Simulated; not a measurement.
# Ni4PAs3, a composed functional: a self-consistent calculation at fixed positions

Program: an electronic-structure code (development build), plane waves with its own PAW datasets. The cell is a crystal's, with a point defect. It was generated, and needn't be a real material.

## Input

Lengths are in Å, energies in eV and positions fractional. Keys for the starting density, mixing and convergence are left out.

```yaml
crystal:
  lattice:
    - [6.050902, 0.001958, -0.010049]
    - [0.001844, 5.68516, 0.001408]
    - [-0.006109, 0.000909, 3.671415]
  atoms:
    - { symbol: Ni, position: [0.212869, 0.015229, 0.163553] }
    - { symbol: Ni, position: [0.769414, 0.967264, 0.784265] }
    - { symbol: Ni, position: [0.70652, 0.538032, 0.74485] }
    - { symbol: Ni, position: [0.291156, 0.570046, 0.297018] }
    - { symbol: P, position: [0.608384, 0.187962, 0.247471] }
    - { symbol: As, position: [0.416989, 0.816117, 0.726948] }
    - { symbol: As, position: [0.118876, 0.354491, 0.736032] }
    - { symbol: As, position: [0.947665, 0.697612, 0.206628] }
kpoints:
  mp_grid: { grid: [2, 2, 3], shift: [0, 0, 0] }
magnetization:
  spin_polarized: false
scf:
  occupations: { method: fermi_dirac }
hamiltonian:
  pseudopotentials: { kind: paw }
  xc:
    exchange: hjs_pbesol
    correlation: pbesol
    exx: { coeff: 0.335, omega: 0.184 }
basis:
  ecutwfc: 420
```

## Result

The hybrid ran on the mesh above. Its free energy and density were then corrected to a 3×3×5 mesh, by adding the change that a PBEsol run showed between the two meshes.

- Free energy: -38502.0563 eV per cell, -4812.7570 eV per atom (its zero depends on the PAW datasets)
- Valence electrons: 122
- k-points at the start of the run: 8
- Spin: not polarised

Electrons near each atom are the smooth valence density's integral over a sphere (radii in Å: Ni 1.38, P 1.39, As 1.40). The spheres may overlap, only waves up to 11 Å⁻¹ are summed, and the values aren't ionic charges.

| Atom | Electrons |
|---|---|
| Ni 1 | 17.72 |
| Ni 2 | 17.83 |
| Ni 3 | 17.67 |
| Ni 4 | 18.12 |
| P 5 | 4.22 |
| As 6 | 14.28 |
| As 7 | 13.98 |
| As 8 | 14.20 |

Long-wave Fourier components of the smooth valence density, as its integral over the cell times exp(-iG·r), in electrons:

| h k l | d, Å | Re | Im |
|---|---|---|---|
| 1 0 0 | 6.051 | 4.95 | -8.67 |
| 0 1 0 | 5.685 | -3.92 | 23.4 |
| 1 1 0 | 4.145 | -5.64 | -5.15 |
| 1 -1 0 | 4.142 | 3.68 | 7.33 |
| 0 0 1 | 3.671 | 6.53 | 11.5 |
| 1 0 -1 | 3.143 | 41.5 | 12.5 |
| 1 0 1 | 3.134 | -28.7 | -8.98 |
| 0 1 1 | 3.085 | 18.2 | 0.37 |
| 0 1 -1 | 3.083 | 8.36 | -0.35 |
| 2 0 0 | 3.025 | -35.2 | -0.11 |
| 0 2 0 | 2.843 | 27.9 | -4.12 |
| 1 -1 -1 | 2.751 | 28.2 | -15.1 |
| 1 1 -1 | 2.751 | -20.8 | 10.4 |
| 1 1 1 | 2.746 | 15.5 | -16.3 |

This state isn't known to be the ground state.
